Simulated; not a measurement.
# Sr2Zn4, a composed functional: a self-consistent calculation at fixed positions

Program: an electronic-structure code (development build), plane waves with its own PAW datasets. The cell is strained, with displaced atoms. It was generated, and needn't be a real material.

## Input

Lengths are in Å, energies in eV and positions fractional. Keys for the starting density, mixing and convergence are left out.

```yaml
crystal:
  lattice:
    - [-2.471638, 4.010578, 4.001015]
    - [4.837083, -0.005099, -0.059814]
    - [2.46332, 3.882278, -3.878209]
  atoms:
    - { symbol: Sr, position: [0.296187, 0.104012, 0.201152] }
    - { symbol: Sr, position: [0.733342, 0.994413, 0.772591] }
    - { symbol: Zn, position: [0.2618, 0.391163, 0.552824] }
    - { symbol: Zn, position: [0.892407, 0.329612, 0.231488] }
    - { symbol: Zn, position: [0.718249, 0.694642, 0.404313] }
    - { symbol: Zn, position: [0.110923, 0.733487, 0.7525] }
kpoints:
  mp_grid: { grid: [3, 5, 4], shift: [0.5, 0.0, 0.0] }
magnetization:
  spin_polarized: false
scf:
  occupations: { method: cold, width: 0.1445 }
  lower_state_search: "off"
hamiltonian:
  pseudopotentials: { kind: paw }
  xc: { exchange: r2scan, correlation: pbesol }
basis:
  ecutwfc: 500
```

## Result

- Free energy: -20446.8863 eV per cell, -3407.8144 eV per atom (its zero depends on the PAW datasets)
- Energy extrapolated to zero smearing: -20446.8851 eV per cell
- Valence electrons: 68
- k-points at the start of the run: 31
- Spin: not polarised

Electrons near each atom are the smooth valence density's integral over a sphere (radii in Å: Sr 1.40, Zn 1.40). The spheres may overlap, only waves up to 11 Å⁻¹ are summed, and the values aren't ionic charges.

| Atom | Electrons |
|---|---|
| Sr 1 | 8.03 |
| Sr 2 | 8.04 |
| Zn 3 | 11.20 |
| Zn 4 | 11.18 |
| Zn 5 | 11.17 |
| Zn 6 | 11.13 |

Long-wave Fourier components of the smooth valence density, as its integral over the cell times exp(-iG·r), in electrons:

| h k l | d, Å | Re | Im |
|---|---|---|---|
| 1 0 0 | 5.641 | 10.7 | -0.08 |
| 0 0 1 | 5.467 | -14.2 | -2.23 |
| 1 -1 -1 | 4.159 | -10.7 | -2.24 |
| 1 -1 0 | 4.126 | 2.09 | 3.00 |
| 0 1 1 | 4.120 | -3.14 | 0.82 |
| 0 1 0 | 4.067 | -5.55 | 0.60 |
| 1 0 1 | 3.945 | 11.9 | 2.81 |
| 1 0 -1 | 3.907 | -6.60 | -0.79 |
| 2 -1 -1 | 2.892 | -13.3 | -3.10 |
| 2 -1 0 | 2.888 | -19.7 | -1.84 |
| 1 1 1 | 2.853 | -16.8 | 4.51 |
| 1 -1 -2 | 2.842 | 17.4 | 1.37 |
| 0 1 2 | 2.837 | -22.1 | 0.96 |
| 1 1 0 | 2.828 | -9.70 | 2.92 |

This state isn't known to be the ground state.
